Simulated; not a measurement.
# Pr2Co2AlC, a composed functional: a self-consistent calculation at fixed positions

Program: an electronic-structure code (development build), plane waves with its own PAW datasets. The cell is a slab in vacuum. It was generated, and needn't be a real material.

## Input

Lengths are in Å, energies in eV and positions fractional. Keys for the starting density, mixing and convergence are left out.

```yaml
crystal:
  lattice:
    - [5.972162, 0.0, 0.0]
    - [-2.61152, 5.30886, 0.0]
    - [0.0, 0.0, 11.428137]
  atoms:
    - { symbol: Pr, position: [0.903544, 0.09941, 0.176662] }
    - { symbol: Pr, position: [0.217537, 0.785984, 0.052081] }
    - { symbol: Co, position: [0.449896, 0.168139, 0.272805] }
    - { symbol: Co, position: [0.867272, 0.580667, 0.275121] }
    - { symbol: Al, position: [0.56802, 0.449642, 0.11064] }
    - { symbol: C, position: [0.159031, 0.870425, 0.274293] }
kpoints:
  mp_grid: { grid: [4, 4, 1], shift: [0.5, 0.5, 0.0] }
magnetization:
  spin_polarized: false
scf:
  occupations: { method: fermi_dirac }
  lower_state_search: standard
hamiltonian:
  pseudopotentials: { kind: paw }
  xc: { exchange: r2scan, correlation: pbe }
basis:
  ecutwfc: 500
```

## Result

- Free energy: -24940.0150 eV per cell, -4156.6692 eV per atom (its zero depends on the PAW datasets)
- Energy extrapolated to zero smearing: -24939.5993 eV per cell
- Valence electrons: 67
- k-points at the start of the run: 8
- Spin: not polarised

Electrons near each atom are the smooth valence density's integral over a sphere (radii in Å: Pr 1.40, Co 1.39, Al 1.40, C 1.06). The spheres may overlap, only waves up to 11 Å⁻¹ are summed, and the values aren't ionic charges.

| Atom | Electrons |
|---|---|
| Pr 1 | 10.33 |
| Pr 2 | 10.35 |
| Co 3 | 16.73 |
| Co 4 | 16.75 |
| Al 5 | 1.96 |
| C 6 | 3.73 |

Long-wave Fourier components of the smooth valence density, as its integral over the cell times exp(-iG·r), in electrons:

| h k l | d, Å | Re | Im |
|---|---|---|---|
| 0 0 1 | 11.428 | 13.2 | -53.3 |
| 0 0 2 | 5.714 | -30.8 | -5.83 |
| 1 0 0 | 5.359 | 5.51 | 0.69 |
| 0 1 0 | 5.309 | 4.43 | -0.35 |
| 1 -1 0 | 5.046 | -11.1 | -29.3 |
| 1 0 1 | 4.852 | 9.57 | -9.79 |
| 1 0 -1 | 4.852 | -1.69 | -2.16 |
| 0 1 1 | 4.815 | -0.89 | 2.97 |
| 0 1 -1 | 4.815 | 9.84 | 8.44 |
| 1 -1 1 | 4.616 | -30.4 | 10.5 |
| 1 -1 -1 | 4.616 | 22.4 | -2.28 |
| 1 0 2 | 3.909 | -2.36 | -17.0 |
| 1 0 -2 | 3.909 | 1.54 | -6.42 |
| 0 1 2 | 3.889 | 1.97 | 5.45 |

This state isn't known to be the ground state.
